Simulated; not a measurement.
# GeGa, PBE: a self-consistent calculation at fixed positions

Program: an electronic-structure code (development build), plane waves with its own PAW datasets. The system is an isolated atom, molecule or cluster in a periodic box.

## Input

Lengths are in Å, energies in eV and positions fractional. Keys for the starting density, mixing and convergence are left out.

```yaml
crystal:
  lattice:
    - [11.130269, 0.0, 0.0]
    - [0.0, 9.361011, 0.0]
    - [0.0, 0.0, 9.144755]
  atoms:
    - { symbol: Ge, position: [0.526725, 0.146138, 0.052838] }
    - { symbol: Ga, position: [0.767787, 0.105644, 0.20002] }
kpoints:
  mp_grid: { grid: [1, 1, 1], shift: [0.0, 0.0, 0.0] }
magnetization:
  spin_polarized: false
scf:
  occupations: { method: fermi_dirac }
  lower_state_search: "off"
hamiltonian:
  pseudopotentials: { kind: paw }
  xc: pbe
basis:
  ecutwfc: 420
```

## Result

- Free energy: -8073.2374 eV per cell, -4036.6187 eV per atom (its zero depends on the PAW datasets)
- Energy extrapolated to zero smearing: -8073.0596 eV per cell
- Valence electrons: 27
- k-points at the start of the run: 1
- Spin: not polarised

Electrons near each atom are the smooth valence density's integral over a sphere (radii in Å: Ge 1.40, Ga 1.40). The spheres may overlap, only waves up to 11 Å⁻¹ are summed, and the values aren't ionic charges.

| Atom | Electrons |
|---|---|
| Ge 1 | 12.38 |
| Ga 2 | 11.51 |

Long-wave Fourier components of the smooth valence density, as its integral over the cell times exp(-iG·r), in electrons:

| h k l | d, Å | Re | Im |
|---|---|---|---|
| 1 0 0 | 11.130 | -12.0 | 14.6 |
| 0 1 0 | 9.361 | 17.8 | -18.2 |
| 0 0 1 | 9.145 | 16.4 | -16.0 |
| 1 1 0 | 7.164 | 2.32 | 19.9 |
| 1 -1 0 | 7.164 | -15.6 | 1.33 |
| 1 0 1 | 7.066 | 0.30 | 8.50 |
| 1 0 -1 | 7.066 | -23.6 | 2.81 |
| 0 1 1 | 6.541 | -0.02 | -23.1 |
| 0 1 -1 | 6.541 | 20.3 | -0.47 |
| 1 1 1 | 5.640 | 8.29 | 7.06 |
| 1 1 -1 | 5.640 | -14.3 | 18.6 |
| 1 -1 1 | 5.640 | -3.85 | 3.64 |
| 1 -1 -1 | 5.640 | -16.9 | -13.6 |
| 2 0 0 | 5.565 | 0.53 | -1.53 |

This state isn't known to be the ground state.
